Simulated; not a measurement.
# LaFe2Si, LDA with spin-orbit coupling: a self-consistent calculation at fixed positions

Program: an electronic-structure code (development build), plane waves with its own PAW datasets. The cell is a known structure type with other elements put in, at an estimated volume. It was generated, and needn't be a real material.

## Input

Lengths are in Å, energies in eV and positions fractional. Keys for the starting density, mixing and convergence are left out.

```yaml
crystal:
  lattice:
    - [4.102444, 0.0, 0.0]
    - [-2.051222, 1.184271, 5.116974]
    - [-2.051222, -3.552823, 0.0]
  atoms:
    - { symbol: La, position: [0.0, 0.0, 0.0] }
    - { symbol: Fe, position: [0.39526, 0.59289, 0.19763], spin: 3.94, spin_axis: [-0.24822, -0.95411, 0.16754] }
    - { symbol: Fe, position: [0.60474, 0.40711, 0.80237], spin: 3.94, spin_axis: [0.61251, -0.50836, 0.60531] }
    - { symbol: Si, position: [0.0, 0.5, 0.5] }
kpoints:
  mp_grid: { grid: [6, 4, 5], shift: [0.0, 0.0, 0.0] }
magnetization:
  noncollinear: true
  spin_orbit: true
scf:
  occupations: { method: gaussian, width: 0.2739 }
hamiltonian:
  pseudopotentials: { kind: paw_fr }
  xc: lda
basis:
  ecutwfc: 420
```

## Result

The moments were held by a constraint that the input above leaves out: spin_locking {"lock_directions": true}.

- Free energy: -15531.2059 eV per cell, -3882.8015 eV per atom (its zero depends on the PAW datasets)
- Energy extrapolated to zero smearing: -15531.1099 eV per cell
- Valence electrons: 47
- k-points at the start of the run: 120
- Spin: spinor wavefunctions
- Total spin moment of the cell: about (0.5, -2.1, 1.1) μB

Electrons near each atom are the smooth valence density's integral over a sphere (radii in Å: La 1.40, Fe 1.40, Si 1.40). The spheres may overlap, only waves up to 11 Å⁻¹ are summed, and the values aren't ionic charges. The spin moments are the program's own, under a smooth weight round each atom that overlaps its neighbours', so an atom can show some of a neighbour's spin and they needn't add up to the total.

| Atom | Electrons | Spin moment (x, y, z), μB |
|---|---|---|
| La 1 | 8.24 | -0.01, 0.04, -0.02 |
| Fe 2 | 15.90 | -0.36, -1.41, 0.25 |
| Fe 3 | 15.90 | 0.90, -0.76, 0.89 |
| Si 4 | 3.64 | 0.01, -0.02, 0.01 |

Long-wave Fourier components of the smooth valence density, as its integral over the cell times exp(-iG·r), in electrons:

| h k l | d, Å | Re | Im |
|---|---|---|---|
| 0 1 0 | 5.117 | -18.8 | 0.00 |
| 0 0 1 | 3.461 | 11.5 | 0.00 |
| 1 0 -1 | 3.461 | 11.5 | 0.00 |
| 1 -1 0 | 3.461 | 11.5 | 0.00 |
| 0 1 -1 | 3.224 | -13.1 | 0.00 |
| 1 0 0 | 3.224 | -13.1 | 0.00 |
| 1 -1 -1 | 3.224 | -13.1 | 0.00 |
| 0 1 1 | 2.607 | 8.93 | 0.00 |
| 1 1 -1 | 2.607 | 8.92 | 0.00 |
| 1 -2 0 | 2.607 | 8.92 | 0.00 |
| 0 2 0 | 2.558 | 11.6 | 0.00 |
| 1 1 0 | 2.323 | 21.0 | 0.00 |
| 1 -2 -1 | 2.323 | 21.0 | 0.00 |
| 0 2 -1 | 2.323 | 21.0 | 0.00 |
